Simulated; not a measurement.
# ThTe, PBE with spin-orbit coupling: a self-consistent calculation at fixed positions

Program: an electronic-structure code (development build), plane waves with its own PAW datasets. The cell matches entry 1527468 of the Crystallography Open Database, at 1.019 times its volume per atom.

## Input

Lengths are in Å, energies in eV and positions fractional. Keys for the starting density, mixing and convergence are left out.

```yaml
crystal:
  lattice:
    - [3.848152, 0.0, 0.0]
    - [0.0, 3.848152, 0.0]
    - [0.0, 0.0, 3.848152]
  atoms:
    - { symbol: Th, position: [0.0, 0.0, 0.0] }
    - { symbol: Te, position: [0.5, 0.5, 0.5] }
kpoints:
  mp_grid: { grid: [5, 5, 5], shift: [0.0, 0.0, 0.0] }
magnetization:
  noncollinear: true
  spin_orbit: true
scf:
  occupations: { method: fermi_dirac }
hamiltonian:
  pseudopotentials: { kind: paw_fr }
  xc: pbe
basis:
  ecutwfc: 420
```

## Result

- Free energy: -20291.7863 eV per cell, -10145.8932 eV per atom (its zero depends on the PAW datasets)
- Energy extrapolated to zero smearing: -20291.7571 eV per cell
- Valence electrons: 28
- k-points at the start of the run: 10
- Spin: spinor wavefunctions, with every site's spin moment under 0.01 μB

Electrons near each atom are the smooth valence density's integral over a sphere (radii in Å: Th 1.40, Te 1.40). The spheres may overlap, only waves up to 11 Å⁻¹ are summed, and the values aren't ionic charges.

| Atom | Electrons |
|---|---|
| Th 1 | 8.55 |
| Te 2 | 14.23 |

Long-wave Fourier components of the smooth valence density, as its integral over the cell times exp(-iG·r), in electrons:

| h k l | d, Å | Re | Im |
|---|---|---|---|
| 0 0 1 | 3.848 | -5.53 | 0.00 |
| 0 1 0 | 3.848 | -5.53 | 0.00 |
| 1 0 0 | 3.848 | -5.53 | 0.00 |
| 0 1 1 | 2.721 | 11.6 | 0.00 |
| 0 1 -1 | 2.721 | 11.6 | 0.00 |
| 1 0 1 | 2.721 | 11.6 | 0.00 |
| 1 0 -1 | 2.721 | 11.6 | 0.00 |
| 1 1 0 | 2.721 | 11.6 | 0.00 |
| 1 -1 0 | 2.721 | 11.6 | 0.00 |
| 1 1 1 | 2.222 | -5.24 | 0.00 |
| 1 1 -1 | 2.222 | -5.24 | 0.00 |
| 1 -1 1 | 2.222 | -5.24 | 0.00 |
| 1 -1 -1 | 2.222 | -5.24 | 0.00 |
| 0 0 2 | 1.924 | 6.60 | 0.00 |

This state isn't known to be the ground state.
